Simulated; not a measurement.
# Ni2Ta4, r2SCAN: a self-consistent calculation at fixed positions

Program: an electronic-structure code (development build), plane waves with its own PAW datasets. The cell is a known structure type with other elements put in, at an estimated volume. It was generated, and needn't be a real material.

## Input

Lengths are in Å, energies in eV and positions fractional. Keys for the starting density, mixing and convergence are left out.

```yaml
crystal:
  lattice:
    - [-3.049846, 3.049846, 2.500826]
    - [3.049846, -3.049846, 2.500826]
    - [3.049846, 3.049846, -2.500826]
  atoms:
    - { symbol: Ni, position: [0.25, 0.25, 0.0] }
    - { symbol: Ni, position: [0.75, 0.75, 0.0] }
    - { symbol: Ta, position: [0.663, 0.163, 0.826] }
    - { symbol: Ta, position: [0.163, 0.337, 0.5] }
    - { symbol: Ta, position: [0.337, 0.837, 0.174] }
    - { symbol: Ta, position: [0.837, 0.663, 0.5] }
kpoints:
  mp_grid: { grid: [5, 5, 4], shift: [0.0, 0.0, 0.5] }
magnetization:
  spin_polarized: false
scf:
  occupations: { method: fermi_dirac }
  lower_state_search: "off"
hamiltonian:
  pseudopotentials: { kind: paw }
  xc: r2scan
basis:
  ecutwfc: 500
```

## Result

- Free energy: -51469.2989 eV per cell, -8578.2165 eV per atom (its zero depends on the PAW datasets)
- Energy extrapolated to zero smearing: -51469.2004 eV per cell
- Valence electrons: 88
- k-points at the start of the run: 30
- Spin: not polarised

Electrons near each atom are the smooth valence density's integral over a sphere (radii in Å: Ni 1.38, Ta 1.40). The spheres may overlap, only waves up to 11 Å⁻¹ are summed, and the values aren't ionic charges.

| Atom | Electrons |
|---|---|
| Ni 1 | 18.38 |
| Ni 2 | 18.38 |
| Ta 3 | 11.25 |
| Ta 4 | 11.25 |
| Ta 5 | 11.25 |
| Ta 6 | 11.25 |

Long-wave Fourier components of the smooth valence density, as its integral over the cell times exp(-iG·r), in electrons:

| h k l | d, Å | Re | Im |
|---|---|---|---|
| 0 0 1 | 4.313 | 21.3 | 0.00 |
| 1 -1 0 | 4.313 | 21.3 | 0.00 |
| 1 -1 1 | 3.050 | 15.2 | 0.00 |
| 1 -1 -1 | 3.050 | 15.2 | 0.00 |
| 1 1 -1 | 2.501 | -4.34 | 0.00 |
| 0 1 1 | 2.395 | 14.4 | 0.00 |
| 0 1 -2 | 2.395 | -14.4 | 0.00 |
| 1 0 1 | 2.395 | -14.4 | 0.00 |
| 1 0 -2 | 2.395 | 14.4 | 0.00 |
| 1 -2 0 | 2.395 | -14.4 | 0.00 |
| 1 -2 1 | 2.395 | 14.4 | 0.00 |
| 2 -1 0 | 2.395 | 14.4 | 0.00 |
| 2 -1 -1 | 2.395 | -14.4 | 0.00 |
| 0 2 -1 | 2.163 | -26.5 | 0.00 |

This state isn't known to be the ground state.
